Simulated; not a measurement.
# CdHf, r2SCAN: a self-consistent calculation at fixed positions

Program: an electronic-structure code (development build), plane waves with its own PAW datasets. The cell is a known structure type with other elements put in, then strained and with its atoms displaced. It was generated, and needn't be a real material.

## Input

Lengths are in Å, energies in eV and positions fractional. Keys for the starting density, mixing and convergence are left out.

```yaml
crystal:
  lattice:
    - [0.000963, 2.801961, 2.777484]
    - [2.793192, -0.001583, 2.780029]
    - [2.794766, 2.806081, -0.003157]
  atoms:
    - { symbol: Cd, position: [0.96596, 0.970745, 0.103441] }
    - { symbol: Hf, position: [0.444887, 0.535344, 0.587532] }
kpoints:
  mp_grid: { grid: [6, 6, 6], shift: [0.0, 0.0, 0.0] }
magnetization:
  spin_polarized: false
scf:
  occupations: { method: gaussian, width: 0.2848 }
  lower_state_search: "off"
hamiltonian:
  pseudopotentials: { kind: paw }
  xc: r2scan
basis:
  ecutwfc: 500
```

## Result

- Free energy: -23999.7108 eV per cell, -11999.8554 eV per atom (its zero depends on the PAW datasets)
- Energy extrapolated to zero smearing: -23999.6568 eV per cell
- Valence electrons: 46
- k-points at the start of the run: 112
- Spin: not polarised

Electrons near each atom are the smooth valence density's integral over a sphere (radii in Å: Cd 1.40, Hf 1.40). The spheres may overlap, only waves up to 11 Å⁻¹ are summed, and the values aren't ionic charges.

| Atom | Electrons |
|---|---|
| Cd 1 | 19.20 |
| Hf 2 | 23.88 |

Long-wave Fourier components of the smooth valence density, as its integral over the cell times exp(-iG·r), in electrons:

| h k l | d, Å | Re | Im |
|---|---|---|---|
| 0 0 1 | 3.228 | -4.22 | 0.93 |
| 0 1 0 | 3.226 | -3.81 | 6.60 |
| 1 1 1 | 3.223 | -2.84 | 3.97 |
| 1 0 0 | 3.222 | -3.25 | -3.16 |
| 1 0 1 | 2.805 | 27.7 | -8.75 |
| 0 1 1 | 2.793 | 23.2 | -17.2 |
| 1 1 0 | 2.780 | 27.9 | 6.96 |
| 1 1 2 | 1.980 | 12.4 | -17.1 |
| 1 -1 0 | 1.978 | 19.2 | 6.76 |
| 0 1 -1 | 1.977 | 17.5 | 10.6 |
| 2 1 1 | 1.973 | 21.0 | -1.30 |
| 1 0 -1 | 1.971 | 13.3 | 16.2 |
| 1 2 1 | 1.970 | 18.5 | -7.86 |
| 1 0 2 | 1.691 | -3.73 | 0.29 |

This state isn't known to be the ground state.
